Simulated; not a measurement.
# COBNH2, BLYP: a self-consistent calculation at fixed positions

Program: an electronic-structure code (development build), plane waves with its own PAW datasets. The system is an isolated atom, molecule or cluster in a periodic box.

## Input

Lengths are in Å, energies in eV and positions fractional. Keys for the starting density, mixing and convergence are left out.

```yaml
crystal:
  lattice:
    - [9.609591, 0.0, 0.0]
    - [0.0, 12.438801, 0.0]
    - [0.0, 0.0, 9.2595]
  atoms:
    - { symbol: C, position: [0.453356887, 0.657869025, 0.433755826], spin: 2.0 }
    - { symbol: O, position: [0.577541641, 0.595431933, 0.427886998] }
    - { symbol: B, position: [0.54637048, 0.48892191, 0.503077363] }
    - { symbol: "N", position: [0.51684133, 0.396324378, 0.572113002] }
    - { symbol: H, position: [0.422458359, 0.672216261, 0.543362313] }
    - { symbol: H, position: [0.560720876, 0.327783739, 0.541634376] }
kpoints:
  mp_grid: { grid: [1, 1, 1], shift: [0.0, 0.0, 0.0] }
magnetization:
  spin_polarized: true
scf:
  occupations: { method: gaussian, width: 0.0115 }
hamiltonian:
  pseudopotentials: { kind: paw }
  xc: blyp
basis:
  ecutwfc: 420
```

## Result

- Free energy: -1390.1510 eV per cell, -231.6918 eV per atom (its zero depends on the PAW datasets)
- Energy extrapolated to zero smearing: -1390.1510 eV per cell
- Valence electrons: 20
- k-points at the start of the run: 1
- Spin: collinear
- Total spin moment of the cell: about 0.0 μB

Electrons near each atom are the smooth valence density's integral over a sphere (radii in Å: C 1.06, O 0.95, B 1.15, N 1.02, H 0.66). The spheres may overlap, only waves up to 11 Å⁻¹ are summed, and the values aren't ionic charges. The spin moments are the program's own, from other spheres that don't overlap.

| Atom | Electrons | Spin moment, μB |
|---|---|---|
| C 1 | 3.95 | -0.01 |
| O 2 | 5.78 | 0.05 |
| B 3 | 3.62 | -0.01 |
| N 4 | 5.20 | 0.00 |
| H 5 | 0.91 | 0.01 |
| H 6 | 0.97 | 0.00 |

Long-wave Fourier components of the smooth valence density, as its integral over the cell times exp(-iG·r), in electrons:

| h k l | d, Å | Re | Im |
|---|---|---|---|
| 0 1 0 | 12.439 | -14.6 | 3.37 |
| 1 0 0 | 9.610 | -17.8 | 2.74 |
| 0 0 1 | 9.259 | -17.3 | -1.45 |
| 1 1 0 | 7.605 | 13.3 | -5.36 |
| 1 -1 0 | 7.605 | 12.7 | -0.04 |
| 0 1 1 | 7.428 | 16.8 | -1.97 |
| 0 1 -1 | 7.428 | 8.59 | -3.76 |
| 1 0 1 | 6.668 | 15.9 | -1.35 |
| 1 0 -1 | 6.668 | 15.0 | -3.49 |
| 0 2 0 | 6.219 | 3.17 | -3.42 |
| 1 1 1 | 5.877 | -15.8 | 4.55 |
| 1 1 -1 | 5.877 | -7.41 | 4.73 |
| 1 -1 1 | 5.877 | -7.89 | -1.06 |
| 1 -1 -1 | 5.877 | -14.2 | 1.28 |

This state isn't known to be the ground state.
